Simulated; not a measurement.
# O2W, r2SCAN0: a self-consistent calculation at fixed positions

Program: an electronic-structure code (development build), plane waves with its own PAW datasets. The system is an isolated atom, molecule or cluster in a periodic box.

## Input

Lengths are in Å, energies in eV and positions fractional. Keys for the starting density, mixing and convergence are left out.

```yaml
crystal:
  lattice:
    - [13.396982, 0.0, 0.0]
    - [0.0, 13.396982, 0.0]
    - [0.0, 0.0, 13.396982]
  atoms:
    - { symbol: O, position: [0.5, 0.5, 0.5] }
    - { symbol: W, position: [0.410719053, 0.554022912, 0.569424542] }
    - { symbol: O, position: [0.464741966, 0.643303859, 0.638849084] }
kpoints:
  mp_grid: { grid: [1, 1, 1], shift: [0, 0, 0] }
magnetization:
  spin_polarized: false
scf:
  occupations: { method: fermi_dirac }
hamiltonian:
  pseudopotentials: { kind: paw }
  xc: r2scan0
basis:
  ecutwfc: 500
```

## Result

- Free energy: -11524.2564 eV per cell, -3841.4188 eV per atom (its zero depends on the PAW datasets)
- Valence electrons: 26
- k-points at the start of the run: 1
- Spin: not polarised

Electrons near each atom are the smooth valence density's integral over a sphere (radii in Å: O 0.95, W 1.40). The spheres may overlap, only waves up to 11 Å⁻¹ are summed, and the values aren't ionic charges.

| Atom | Electrons |
|---|---|
| O 1 | 5.78 |
| W 2 | 13.54 |
| O 3 | 5.78 |

Long-wave Fourier components of the smooth valence density, as its integral over the cell times exp(-iG·r), in electrons:

| h k l | d, Å | Re | Im |
|---|---|---|---|
| 0 0 1 | 13.397 | -21.8 | 10.2 |
| 0 1 0 | 13.397 | -22.2 | 9.15 |
| 1 0 0 | 13.397 | -23.2 | -8.17 |
| 0 1 1 | 9.473 | 13.7 | -14.7 |
| 0 1 -1 | 9.473 | 24.4 | 1.00 |
| 1 0 1 | 9.473 | 23.2 | -2.22 |
| 1 0 -1 | 9.473 | 15.7 | 15.8 |
| 1 1 0 | 9.473 | 23.0 | -1.17 |
| 1 -1 0 | 9.473 | 16.5 | 15.2 |
| 1 1 1 | 7.735 | -17.8 | 8.61 |
| 1 1 -1 | 7.735 | -21.3 | -8.37 |
| 1 -1 1 | 7.735 | -22.4 | -6.73 |
| 1 -1 -1 | 7.735 | -6.34 | -17.1 |
| 0 0 2 | 6.699 | 12.2 | -14.6 |

This state isn't known to be the ground state.
